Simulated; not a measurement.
# S8Tl4Au2P2, RPBE: a self-consistent calculation at fixed positions

Program: an electronic-structure code (development build), plane waves with its own PAW datasets. The cell is strained, with displaced atoms. It was generated, and needn't be a real material.

## Input

Lengths are in Å, energies in eV and positions fractional. Keys for the starting density, mixing and convergence are left out.

```yaml
crystal:
  lattice:
    - [6.430364, -0.014465, -0.027195]
    - [-0.014935, 6.69068, -0.010774]
    - [-0.651549, -0.013439, 9.398132]
  atoms:
    - { symbol: S, position: [0.863217, 0.481423, 0.232731] }
    - { symbol: S, position: [0.13001, 0.988513, 0.769622] }
    - { symbol: S, position: [0.145331, 0.538537, 0.787906] }
    - { symbol: S, position: [0.870836, 0.974544, 0.243362] }
    - { symbol: Tl, position: [0.413693, 0.212941, 0.133901] }
    - { symbol: Tl, position: [0.580186, 0.759769, 0.853587] }
    - { symbol: S, position: [0.307465, 0.237628, 0.497601] }
    - { symbol: S, position: [0.699617, 0.745622, 0.479574] }
    - { symbol: Au, position: [0.986428, 0.519244, 0.010868] }
    - { symbol: Au, position: [0.019389, 0.011821, 0.014001] }
    - { symbol: P, position: [0.256278, 0.264876, 0.743242] }
    - { symbol: P, position: [0.748209, 0.729515, 0.273725] }
    - { symbol: Tl, position: [0.78774, 0.312295, 0.549866] }
    - { symbol: Tl, position: [0.172384, 0.779017, 0.444551] }
    - { symbol: S, position: [0.59331, 0.259292, 0.818985] }
    - { symbol: S, position: [0.42777, 0.767317, 0.149655] }
kpoints:
  mp_grid: { grid: [3, 3, 2], shift: [0.5, 0.5, 0.5] }
magnetization:
  spin_polarized: false
scf:
  occupations: { method: fermi_dirac }
  lower_state_search: "off"
hamiltonian:
  pseudopotentials: { kind: paw }
  xc: rpbe
basis:
  ecutwfc: 420
```

## Result

- Free energy: -80928.1158 eV per cell, -5058.0072 eV per atom (its zero depends on the PAW datasets)
- Energy extrapolated to zero smearing: -80928.1137 eV per cell
- Valence electrons: 148
- k-points at the start of the run: 9
- Spin: not polarised

Electrons near each atom are the smooth valence density's integral over a sphere (radii in Å: S 1.32, Tl 1.40, Au 1.40, P 1.39). The spheres may overlap, only waves up to 11 Å⁻¹ are summed, and the values aren't ionic charges.

| Atom | Electrons |
|---|---|
| S 1 | 5.76 |
| S 2 | 5.44 |
| S 3 | 5.50 |
| S 4 | 5.74 |
| Tl 5 | 11.15 |
| Tl 6 | 11.15 |
| S 7 | 5.16 |
| S 8 | 5.49 |
| Au 9 | 17.86 |
| Au 10 | 17.78 |
| P 11 | 5.11 |
| P 12 | 6.14 |
| Tl 13 | 11.18 |
| Tl 14 | 11.19 |
| S 15 | 5.25 |
| S 16 | 5.25 |

Long-wave Fourier components of the smooth valence density, as the integral over the cell of the density times exp(-iG·r), in electrons:

| h k l | d, Å | Re | Im |
|---|---|---|---|
| 0 0 1 | 9.395 | 24.8 | -3.00 |
| 0 1 0 | 6.691 | 0.83 | 3.53 |
| 1 0 0 | 6.413 | 23.0 | 0.45 |
| 1 0 -1 | 5.488 | 11.3 | 1.04 |
| 0 1 -1 | 5.458 | -1.95 | 4.37 |
| 0 1 1 | 5.442 | 8.42 | -3.11 |
| 1 0 1 | 5.125 | 16.5 | -7.53 |
| 0 0 2 | 4.698 | 24.2 | -1.75 |
| 1 -1 0 | 4.641 | -0.45 | -13.5 |
| 1 1 0 | 4.619 | -3.98 | -6.32 |
| 1 -1 -1 | 4.247 | 18.1 | 4.39 |
| 1 1 -1 | 4.239 | -18.7 | -3.29 |
| 1 -1 1 | 4.079 | 0.36 | 2.24 |
| 1 1 1 | 4.058 | -7.07 | 2.25 |

This state isn't known to be the ground state.
